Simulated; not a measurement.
# Sm4In2, PBE: a self-consistent calculation at fixed positions

Program: an electronic-structure code (development build), plane waves with its own PAW datasets. The cell is strained, with displaced atoms. It was generated, and needn't be a real material.

## Input

Lengths are in Å, energies in eV and positions fractional. Keys for the starting density, mixing and convergence are left out.

```yaml
crystal:
  lattice:
    - [2.679577, 4.647603, -0.001249]
    - [-2.679672, 4.647658, -0.000273]
    - [-0.001218, -0.001096, 6.694799]
  atoms:
    - { symbol: Sm, position: [0.308318, 0.349102, 0.789391], spin: 5.0 }
    - { symbol: Sm, position: [0.652496, 0.680945, 0.272446], spin: 5.0 }
    - { symbol: In, position: [0.357092, 0.344731, 0.215883] }
    - { symbol: In, position: [0.650523, 0.684184, 0.755769] }
    - { symbol: Sm, position: [0.03521, 0.005117, 0.998729], spin: 5.0 }
    - { symbol: Sm, position: [0.986323, 0.990547, 0.467912], spin: 5.0 }
kpoints:
  mp_grid: { grid: [4, 4, 3], shift: [0.0, 0.0, 0.5] }
magnetization:
  spin_polarized: true
scf:
  occupations: { method: fermi_dirac }
hamiltonian:
  pseudopotentials: { kind: paw }
  xc: pbe
basis:
  ecutwfc: 420
```

## Result

- Free energy: -44175.2448 eV per cell, -7362.5408 eV per atom (its zero depends on the PAW datasets)
- Energy extrapolated to zero smearing: -44174.7750 eV per cell
- Valence electrons: 90
- k-points at the start of the run: 26
- Spin: collinear
- Total spin moment of the cell: about 24.0 μB

Electrons near each atom are the smooth valence density's integral over a sphere (radii in Å: Sm 1.40, In 1.40). The spheres may overlap, only waves up to 11 Å⁻¹ are summed, and the values aren't ionic charges. The spin moments are the program's own, from other spheres that don't overlap.

| Atom | Electrons | Spin moment, μB |
|---|---|---|
| Sm 1 | 13.87 | 5.58 |
| Sm 2 | 13.87 | 5.64 |
| In 3 | 11.68 | -0.03 |
| In 4 | 11.60 | -0.02 |
| Sm 5 | 13.86 | 5.76 |
| Sm 6 | 13.83 | 5.79 |

Long-wave Fourier components of the smooth valence density, as its integral over the cell times exp(-iG·r), in electrons:

| h k l | d, Å | Re | Im |
|---|---|---|---|
| 0 0 1 | 6.695 | 4.62 | -2.70 |
| 1 1 0 | 4.648 | 2.65 | -0.68 |
| 0 1 0 | 4.643 | 2.09 | 2.36 |
| 1 0 0 | 4.643 | 0.11 | -2.72 |
| 1 1 -1 | 3.818 | -0.47 | 5.27 |
| 1 1 1 | 3.817 | -2.43 | -3.57 |
| 1 0 -1 | 3.816 | -5.53 | -8.69 |
| 0 1 1 | 3.816 | 0.41 | -8.03 |
| 0 1 -1 | 3.815 | -4.17 | -3.43 |
| 1 0 1 | 3.814 | 2.56 | -7.59 |
| 0 0 2 | 3.347 | -15.1 | 8.24 |
| 1 1 -2 | 2.717 | 26.2 | -0.84 |
| 1 0 -2 | 2.716 | 30.7 | -3.58 |
| 1 1 2 | 2.716 | 29.2 | 0.44 |

This state isn't known to be the ground state. An open f shell has many self-consistent states, and a run often ends in a higher one.
